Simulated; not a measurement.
# NiMn3N, a composed functional: a self-consistent calculation at fixed positions

Program: an electronic-structure code (development build), plane waves with its own PAW datasets. The cell is strained, with displaced atoms. It was generated, and needn't be a real material.

## Input

Lengths are in Å, energies in eV and positions fractional. Keys for the starting density, mixing and convergence are left out.

```yaml
crystal:
  lattice:
    - [3.993955, 0.01724, 0.011895]
    - [0.01724, 3.997483, 0.033461]
    - [0.011895, 0.033461, 4.024213]
  atoms:
    - { symbol: Ni, position: [0.941254, 0.948268, 0.030155], spin: 2.0 }
    - { symbol: Mn, position: [0.968175, 0.518386, 0.503591], spin: 4.5 }
    - { symbol: Mn, position: [0.46534, 0.993792, 0.487301], spin: 4.5 }
    - { symbol: Mn, position: [0.443806, 0.461969, 0.955331], spin: 4.5 }
    - { symbol: "N", position: [0.454636, 0.504748, 0.472431] }
kpoints:
  mp_grid: { grid: [3, 3, 3], shift: [0, 0, 0] }
magnetization:
  spin_polarized: true
scf:
  occupations: { method: fermi_dirac }
hamiltonian:
  pseudopotentials: { kind: paw }
  xc: { exchange: pbesol, correlation: pbesol, exx: { coeff: 0.128 } }
basis:
  ecutwfc: 420
```

## Result

The hybrid ran on the mesh above. Its free energy and density were then corrected to a 5×5×5 mesh, by adding the change that a PBEsol run showed between the two meshes.

- Free energy: -17806.6833 eV per cell, -3561.3367 eV per atom (its zero depends on the PAW datasets)
- Valence electrons: 68
- k-points at the start of the run: 14
- Spin: collinear
- Total spin moment of the cell: about 3.8 μB

Electrons near each atom are the smooth valence density's integral over a sphere (radii in Å: Ni 1.38, Mn 1.40, N 1.02). The spheres may overlap, only waves up to 11 Å⁻¹ are summed, and the values aren't ionic charges. The spin moments are the program's own, from other spheres that don't overlap.

| Atom | Electrons | Spin moment, μB |
|---|---|---|
| Ni 1 | 17.44 | 0.39 |
| Mn 2 | 14.64 | 3.25 |
| Mn 3 | 14.59 | 3.28 |
| Mn 4 | 14.52 | -3.25 |
| N 5 | 5.10 | -0.03 |

Long-wave Fourier components of the smooth valence density, as the integral over the cell of the density times exp(-iG·r), in electrons:

| h k l | d, Å | Re | Im |
|---|---|---|---|
| 0 0 1 | 4.024 | -1.31 | -0.94 |
| 0 1 0 | 3.997 | -1.00 | 4.05 |
| 1 0 0 | 3.994 | -0.69 | 0.07 |
| 0 1 1 | 2.860 | 7.68 | -5.32 |
| 1 0 1 | 2.843 | 7.63 | -0.95 |
| 1 1 0 | 2.837 | 1.97 | 11.5 |
| 1 0 -1 | 2.826 | 4.61 | 5.85 |
| 1 -1 0 | 2.813 | 6.87 | -2.14 |
| 0 1 -1 | 2.812 | 4.65 | 5.76 |
| 1 1 1 | 2.336 | 30.2 | 14.6 |
| 1 -1 -1 | 2.314 | 33.8 | 4.59 |
| 1 1 -1 | 2.302 | 29.8 | 13.8 |
| 1 -1 1 | 2.297 | 33.4 | 5.00 |
| 0 0 2 | 2.012 | 33.1 | 1.69 |

This state isn't known to be the ground state. The atoms' spin moments are those before the correction to the finer mesh.
